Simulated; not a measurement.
# IrBaO3, B3LYP5: a self-consistent calculation at fixed positions

Program: an electronic-structure code (development build), plane waves with its own PAW datasets. The cell matches entry 2002425 of the Crystallography Open Database, at 1.012 times its volume per atom.

## Input

Lengths are in Å, energies in eV and positions fractional. Keys for the starting density, mixing and convergence are left out.

```yaml
crystal:
  lattice:
    - [4.117414, 0.0, 0.0]
    - [0.0, 4.117414, 0.0]
    - [0.0, 0.0, 4.117414]
  atoms:
    - { symbol: Ir, position: [0.0, 0.0, 0.0], spin: 1.0 }
    - { symbol: Ba, position: [0.5, 0.5, 0.5], spin: 0.0 }
    - { symbol: O, position: [0.5, 0.0, 0.0], spin: 0.0 }
    - { symbol: O, position: [0.0, 0.5, 0.0], spin: 0.0 }
    - { symbol: O, position: [0.0, 0.0, 0.5], spin: 0.0 }
kpoints:
  mp_grid: { grid: [5, 5, 5], shift: [0, 0, 0] }
magnetization:
  spin_polarized: true
scf:
  occupations: { method: fermi_dirac }
hamiltonian:
  pseudopotentials: { kind: paw }
  xc: b3lyp5
basis:
  ecutwfc: 420
```

## Result

- Free energy: -19605.0521 eV per cell, -3921.0104 eV per atom (its zero depends on the PAW datasets)
- Energy extrapolated to zero smearing: -19605.0435 eV per cell
- Valence electrons: 45
- k-points at the start of the run: 10
- Spin: collinear
- Total spin moment of the cell: about -1.0 μB

Electrons near each atom are the smooth valence density's integral over a sphere (radii in Å: Ir 1.40, Ba 1.40, O 0.95). The spheres may overlap, only waves up to 11 Å⁻¹ are summed, and the values aren't ionic charges. The spin moments are the program's own, from other spheres that don't overlap.

| Atom | Electrons | Spin moment, μB |
|---|---|---|
| Ir 1 | 16.01 | -0.47 |
| Ba 2 | 7.37 | 0.00 |
| O 3 | 5.71 | -0.13 |
| O 4 | 5.71 | -0.13 |
| O 5 | 5.71 | -0.13 |

Long-wave Fourier components of the smooth valence density, as its integral over the cell times exp(-iG·r), in electrons:

| h k l | d, Å | Re | Im |
|---|---|---|---|
| 0 0 1 | 4.117 | 12.1 | 0.00 |
| 0 1 0 | 4.117 | 12.1 | 0.00 |
| 1 0 0 | 4.117 | 12.1 | 0.00 |
| 0 1 1 | 2.912 | 8.19 | 0.00 |
| 0 1 -1 | 2.912 | 8.26 | 0.00 |
| 1 0 1 | 2.912 | 8.26 | 0.00 |
| 1 0 -1 | 2.912 | 8.19 | 0.00 |
| 1 1 0 | 2.912 | 8.20 | 0.00 |
| 1 -1 0 | 2.912 | 8.25 | 0.00 |
| 1 1 1 | 2.377 | -5.66 | 0.00 |
| 1 1 -1 | 2.377 | -5.66 | 0.00 |
| 1 -1 1 | 2.377 | -5.66 | 0.00 |
| 1 -1 -1 | 2.377 | -5.66 | 0.00 |
| 0 0 2 | 2.059 | 16.5 | 0.00 |

This state isn't known to be the ground state.
